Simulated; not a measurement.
# Nd2Rh4, a composed functional: a self-consistent calculation at fixed positions

Program: an electronic-structure code (development build), plane waves with its own PAW datasets. The cell matches entry 2310888 of the Crystallography Open Database, at 1.002 times its volume per atom.

## Input

Lengths are in Å, energies in eV and positions fractional. Keys for the starting density, mixing and convergence are left out.

```yaml
crystal:
  lattice:
    - [0.0, 3.783953, 3.783953]
    - [3.783953, 0.0, 3.783953]
    - [3.783953, 3.783953, 0.0]
  atoms:
    - { symbol: Nd, position: [0.0, 0.0, 0.0] }
    - { symbol: Nd, position: [0.25, 0.25, 0.25] }
    - { symbol: Rh, position: [0.625, 0.625, 0.625] }
    - { symbol: Rh, position: [0.125, 0.625, 0.625] }
    - { symbol: Rh, position: [0.625, 0.625, 0.125] }
    - { symbol: Rh, position: [0.625, 0.125, 0.625] }
kpoints:
  mp_grid: { grid: [3, 3, 3], shift: [0, 0, 0] }
magnetization:
  spin_polarized: false
scf:
  occupations: { method: fermi_dirac }
hamiltonian:
  pseudopotentials: { kind: paw }
  xc: { preset: r2scan0, exx: 0.264 }
basis:
  ecutwfc: 500
```

## Result

The hybrid ran on the mesh above. Its free energy and density were then corrected to a 4×4×4 mesh, by adding the change that an r2SCAN run showed between the two meshes.

- Free energy: -40336.8694 eV per cell, -6722.8116 eV per atom (its zero depends on the PAW datasets)
- Valence electrons: 96
- Spin: not polarised

Electrons near each atom are the smooth valence density's integral over a sphere (radii in Å: Nd 1.40, Rh 1.40). The spheres may overlap, only waves up to 11 Å⁻¹ are summed, and the values aren't ionic charges.

| Atom | Electrons |
|---|---|
| Nd 1 | 11.55 |
| Nd 2 | 11.55 |
| Rh 3 | 16.45 |
| Rh 4 | 16.45 |
| Rh 5 | 16.46 |
| Rh 6 | 16.45 |

Long-wave Fourier components of the smooth valence density, as the integral over the cell of the density times exp(-iG·r), in electrons:

| h k l | d, Å | Re | Im |
|---|---|---|---|
| 0 1 0 | 4.369 | -9.88 | 9.88 |
| 1 0 0 | 4.369 | -9.88 | 9.88 |
| 0 0 1 | 4.369 | -9.86 | 9.86 |
| 1 1 1 | 4.369 | -9.90 | -9.90 |
| 1 -1 0 | 2.676 | 10.9 | 0.00 |
| 0 1 -1 | 2.676 | 10.9 | 0.00 |
| 1 0 -1 | 2.676 | 10.9 | 0.00 |
| 1 2 1 | 2.676 | 10.9 | 0.00 |
| 2 1 1 | 2.676 | 10.9 | 0.00 |
| 1 1 2 | 2.676 | 10.9 | 0.00 |
| 0 2 1 | 2.282 | 15.6 | 15.6 |
| 1 1 -1 | 2.282 | 15.6 | -15.6 |
| 1 2 0 | 2.282 | 15.6 | 15.6 |
| 1 -1 1 | 2.282 | 15.6 | -15.6 |

This state isn't known to be the ground state. Spin polarisation was switched off, and a magnetic state may lie much lower.
